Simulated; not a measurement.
# Te4ZrC2, r2SCAN: a self-consistent calculation at fixed positions

Program: an electronic-structure code (development build), plane waves with its own PAW datasets. The cell is a known structure type with other elements put in, at an estimated volume, with no exact symmetry. It was generated, and needn't be a real material.

## Input

Lengths are in Å, energies in eV and positions fractional. Keys for the starting density, mixing and convergence are left out.

```yaml
crystal:
  lattice:
    - [0.09148937, 5.95840934, -0.0759678]
    - [5.94557171, 0.09148937, -0.09234494]
    - [3.11231864, 3.10210484, -6.09319639]
  atoms:
    - { symbol: Te, position: [0.403268, 0.381454, 0.735058] }
    - { symbol: Te, position: [0.605418, 0.113271, 0.25935] }
    - { symbol: Te, position: [0.882702, 0.878004, 0.773387] }
    - { symbol: Te, position: [0.138871, 0.642174, 0.230128] }
    - { symbol: Zr, position: [0.973963, 0.979172, 0.031764] }
    - { symbol: C, position: [0.771, 0.254909, 0.485201] }
    - { symbol: C, position: [0.512881, 0.535241, 0.982849] }
kpoints:
  mp_grid: { grid: [4, 4, 3], shift: [0.5, 0.5, 0.5] }
magnetization:
  spin_polarized: false
scf:
  occupations: { method: fermi_dirac, width: 0.0401 }
  lower_state_search: "off"
hamiltonian:
  pseudopotentials: { kind: paw }
  xc: r2scan
basis:
  ecutwfc: 500
```

## Result

- Free energy: -32668.3681 eV per cell, -4666.9097 eV per atom (its zero depends on the PAW datasets)
- Energy extrapolated to zero smearing: -32668.3680 eV per cell
- Valence electrons: 84
- k-points at the start of the run: 24
- Spin: not polarised

Electrons near each atom are the smooth valence density's integral over a sphere (radii in Å: Te 1.40, Zr 1.40, C 1.06). The spheres may overlap, only waves up to 11 Å⁻¹ are summed, and the values aren't ionic charges.

| Atom | Electrons |
|---|---|
| Te 1 | 14.00 |
| Te 2 | 14.14 |
| Te 3 | 14.15 |
| Te 4 | 14.24 |
| Zr 5 | 10.52 |
| C 6 | 3.09 |
| C 7 | 3.13 |

Long-wave Fourier components of the smooth valence density, as its integral over the cell times exp(-iG·r), in electrons:

| h k l | d, Å | Re | Im |
|---|---|---|---|
| 0 0 1 | 6.005 | 11.1 | -1.95 |
| 0 1 1 | 5.391 | 7.91 | 4.91 |
| 1 0 1 | 5.389 | 6.79 | -2.54 |
| 1 0 0 | 5.283 | 3.28 | 4.33 |
| 0 1 0 | 5.262 | 7.37 | 0.53 |
| 1 1 1 | 4.271 | 8.29 | 5.26 |
| 1 -1 0 | 4.144 | 7.76 | -1.86 |
| 1 1 2 | 3.548 | 9.48 | -42.8 |
| 1 -1 -1 | 3.417 | 10.4 | -40.1 |
| 1 1 0 | 3.417 | 14.4 | 41.9 |
| 1 -1 1 | 3.404 | 12.4 | 40.6 |
| 0 1 2 | 3.368 | 2.73 | 0.90 |
| 1 0 2 | 3.361 | 0.82 | 2.15 |
| 1 0 -1 | 3.285 | 8.84 | 0.13 |

This state isn't known to be the ground state.
